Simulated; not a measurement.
# Pt4Ge4Yb4, r2SCAN: a self-consistent calculation at fixed positions

Program: an electronic-structure code (development build), plane waves with its own PAW datasets. The cell is a known structure type with other elements put in, at an estimated volume. It was generated, and needn't be a real material.

## Input

Lengths are in Å, energies in eV and positions fractional. Keys for the starting density, mixing and convergence are left out.

```yaml
crystal:
  lattice:
    - [7.089092, 0.0, 0.0]
    - [0.0, 4.359856, 0.0]
    - [0.0, 0.0, 7.355093]
  atoms:
    - { symbol: Pt, position: [0.1973, 0.25, 0.0908] }
    - { symbol: Pt, position: [0.3027, 0.75, 0.5908] }
    - { symbol: Pt, position: [0.6973, 0.25, 0.4092] }
    - { symbol: Pt, position: [0.8027, 0.75, 0.9092] }
    - { symbol: Ge, position: [0.3205, 0.25, 0.4156] }
    - { symbol: Ge, position: [0.1795, 0.75, 0.9156] }
    - { symbol: Ge, position: [0.8205, 0.25, 0.0844] }
    - { symbol: Ge, position: [0.6795, 0.75, 0.5844] }
    - { symbol: Yb, position: [0.9934, 0.25, 0.6914] }
    - { symbol: Yb, position: [0.5066, 0.75, 0.1914] }
    - { symbol: Yb, position: [0.4934, 0.25, 0.8086] }
    - { symbol: Yb, position: [0.0066, 0.75, 0.3086] }
kpoints:
  mp_grid: { grid: [3, 4, 3], shift: [0.5, 0.5, 0.5] }
magnetization:
  spin_polarized: false
scf:
  occupations: { method: gaussian, width: 0.0698 }
  lower_state_search: standard
hamiltonian:
  pseudopotentials: { kind: paw }
  xc: r2scan
basis:
  ecutwfc: 500
```

## Result

- Free energy: -122595.2120 eV per cell, -10216.2677 eV per atom (its zero depends on the PAW datasets)
- Energy extrapolated to zero smearing: -122595.1883 eV per cell
- Valence electrons: 224
- k-points at the start of the run: 8
- Spin: not polarised

Electrons near each atom are the smooth valence density's integral over a sphere (radii in Å: Pt 1.40, Ge 1.40, Yb 1.40). The spheres may overlap, only waves up to 11 Å⁻¹ are summed, and the values aren't ionic charges.

| Atom | Electrons |
|---|---|
| Pt 1 | 17.22 |
| Pt 2 | 17.22 |
| Pt 3 | 17.22 |
| Pt 4 | 17.22 |
| Ge 5 | 13.24 |
| Ge 6 | 13.24 |
| Ge 7 | 13.24 |
| Ge 8 | 13.24 |
| Yb 9 | 22.11 |
| Yb 10 | 22.11 |
| Yb 11 | 22.11 |
| Yb 12 | 22.11 |

Long-wave Fourier components of the smooth valence density, as its integral over the cell times exp(-iG·r), in electrons:

| h k l | d, Å | Re | Im |
|---|---|---|---|
| 1 0 1 | 5.104 | 4.73 | 0.00 |
| 1 0 -1 | 5.104 | 4.73 | 0.00 |
| 0 1 1 | 3.751 | 18.8 | 0.00 |
| 0 1 -1 | 3.751 | -18.8 | 0.00 |
| 0 0 2 | 3.678 | -12.0 | 0.00 |
| 2 0 0 | 3.545 | 5.28 | 0.00 |
| 1 1 1 | 3.315 | -7.02 | 0.00 |
| 1 1 -1 | 3.315 | -7.02 | 0.00 |
| 1 -1 1 | 3.315 | 7.02 | 0.00 |
| 1 -1 -1 | 3.315 | 7.02 | 0.00 |
| 1 0 2 | 3.264 | -6.50 | 0.00 |
| 1 0 -2 | 3.264 | 6.50 | 0.00 |
| 2 0 1 | 3.193 | -4.82 | 0.00 |
| 2 0 -1 | 3.193 | 4.82 | 0.00 |

This state isn't known to be the ground state.
